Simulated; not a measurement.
# Ba2Ti2O6, PBE +U: a self-consistent calculation at fixed positions

Program: an electronic-structure code (development build), plane waves with its own PAW datasets. The cell matches entry 9016638 of the Crystallography Open Database, at 0.979 times its volume per atom.

## Input

Lengths are in Å, energies in eV and positions fractional. Keys for the starting density, mixing and convergence are left out.

```yaml
crystal:
  lattice:
    - [-3.95928494, 2.8175425, 2.82498962]
    - [0.0, -2.8175425, 2.82498962]
    - [-3.95928494, -2.8175425, -2.82498962]
  atoms:
    - { symbol: Ba, position: [0.0, 0.0, 0.0] }
    - { symbol: Ba, position: [0.5, 0.0, 0.5] }
    - { symbol: Ti, position: [0.00845, 0.5169, 0.49155] }
    - { symbol: Ti, position: [0.50845, 0.5169, 0.99155] }
    - { symbol: O, position: [0.2005, 0.401, 0.7995] }
    - { symbol: O, position: [0.7005, 0.401, 0.2995] }
    - { symbol: O, position: [0.0023, 0.9926, 0.4977] }
    - { symbol: O, position: [0.5023, 0.9926, 0.9977] }
    - { symbol: O, position: [0.2463, 0.5046, 0.2537] }
    - { symbol: O, position: [0.7463, 0.5046, 0.7537] }
kpoints:
  mp_grid: { grid: [3, 5, 3], shift: [0.5, 0.5, 0.5] }
magnetization:
  spin_polarized: true
scf:
  occupations: { method: fermi_dirac }
hamiltonian:
  pseudopotentials: { kind: paw }
  xc: pbe
  hubbard:
    projectors: all-electron-ortho-atomic
    sites: [{ species: Ti, l: d, u_eff: 5.98 }]
basis:
  ecutwfc: 420
```

## Result

- Free energy: -20306.8105 eV per cell, -2030.6811 eV per atom (its zero depends on the PAW datasets)
- Energy extrapolated to zero smearing: -20306.8105 eV per cell
- Valence electrons: 80
- k-points at the start of the run: 16
- Spin: collinear, with every site's spin moment under 0.01 μB

Electrons near each atom are the smooth valence density's integral over a sphere (radii in Å: Ba 1.40, Ti 1.40, O 0.95). The spheres may overlap, only waves up to 11 Å⁻¹ are summed, and the values aren't ionic charges.

| Atom | Electrons |
|---|---|
| Ba 1 | 7.56 |
| Ba 2 | 7.56 |
| Ti 3 | 11.53 |
| Ti 4 | 11.53 |
| O 5 | 5.74 |
| O 6 | 5.74 |
| O 7 | 5.75 |
| O 8 | 5.75 |
| O 9 | 5.75 |
| O 10 | 5.75 |

Long-wave Fourier components of the smooth valence density, as its integral over the cell times exp(-iG·r), in electrons:

| h k l | d, Å | Re | Im |
|---|---|---|---|
| 0 1 0 | 3.990 | -14.8 | -3.44 |
| 1 0 -1 | 3.990 | -14.7 | -3.44 |
| 1 0 1 | 3.959 | -16.8 | 0.00 |
| 1 1 -1 | 2.825 | 4.65 | 5.15 |
| 1 -1 -1 | 2.817 | 10.9 | 0.00 |
| 1 -1 1 | 2.810 | 12.3 | 7.18 |
| 0 0 2 | 2.810 | 12.3 | 7.18 |
| 1 1 1 | 2.810 | 12.3 | -7.18 |
| 2 0 0 | 2.810 | 12.3 | -7.18 |
| 0 1 -2 | 2.300 | 9.53 | 9.65 |
| 2 1 0 | 2.300 | 9.53 | 9.65 |
| 0 1 2 | 2.296 | 14.1 | 0.00 |
| 2 -1 0 | 2.296 | 14.1 | 0.00 |
| 0 2 0 | 1.995 | 25.2 | 4.08 |

This state isn't known to be the ground state.
